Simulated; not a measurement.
# ClC, a composed functional: a self-consistent calculation at fixed positions

Program: an electronic-structure code (development build), plane waves with its own PAW datasets. The cell is a known structure type with other elements put in, then strained and with its atoms displaced. It was generated, and needn't be a real material.

## Input

Lengths are in Å, energies in eV and positions fractional. Keys for the starting density, mixing and convergence are left out.

```yaml
crystal:
  lattice:
    - [3.834553, 0.005454, 0.077802]
    - [0.005454, 3.672237, -0.04844]
    - [0.077802, -0.04844, 3.808519]
  atoms:
    - { symbol: Cl, position: [0.062249, 0.03025, 0.891693] }
    - { symbol: C, position: [0.43017, 0.567722, 0.468743] }
kpoints:
  mp_grid: { grid: [3, 4, 3], shift: [0, 0, 0] }
magnetization:
  spin_polarized: false
scf:
  occupations: { method: cold, width: 0.0383 }
hamiltonian:
  pseudopotentials: { kind: paw }
  xc:
    exchange: pbe
    correlation: pbe
    exx: { coeff: 0.18, omega: 0.149 }
basis:
  ecutwfc: 420
```

## Result

The hybrid ran on the mesh above. Its free energy and density were then corrected to a 5×5×5 mesh, by adding the change that a PBE run showed between the two meshes.

- Free energy: -1322.8558 eV per cell, -661.4279 eV per atom (its zero depends on the PAW datasets)
- Valence electrons: 11
- k-points at the start of the run: 19
- Spin: not polarised

Electrons near each atom are the smooth valence density's integral over a sphere (radii in Å: Cl 1.28, C 1.06). The spheres may overlap, only waves up to 11 Å⁻¹ are summed, and the values aren't ionic charges.

| Atom | Electrons |
|---|---|
| Cl 1 | 5.94 |
| C 2 | 2.70 |

Long-wave Fourier components of the smooth valence density, as its integral over the cell times exp(-iG·r), in electrons:

| h k l | d, Å | Re | Im |
|---|---|---|---|
| 1 0 0 | 3.832 | 1.96 | -2.81 |
| 0 0 1 | 3.805 | 1.05 | 2.38 |
| 0 1 0 | 3.671 | 2.07 | 0.19 |
| 1 0 1 | 2.757 | 4.15 | 1.81 |
| 0 1 -1 | 2.677 | 3.22 | -3.18 |
| 1 1 0 | 2.656 | 3.98 | -1.52 |
| 1 0 -1 | 2.647 | 2.98 | -2.08 |
| 1 -1 0 | 2.646 | 3.83 | 0.67 |
| 0 1 1 | 2.608 | 4.01 | 0.94 |
| 1 -1 1 | 2.222 | 1.05 | -0.17 |
| 1 1 1 | 2.188 | 0.66 | -0.05 |
| 1 1 -1 | 2.168 | -0.69 | -1.39 |
| 1 -1 -1 | 2.126 | 0.12 | -1.96 |
| 2 0 0 | 1.916 | 1.31 | -0.20 |

A later search on this cell and these settings reached a state 11 meV per atom lower, so the state above isn't the ground state.
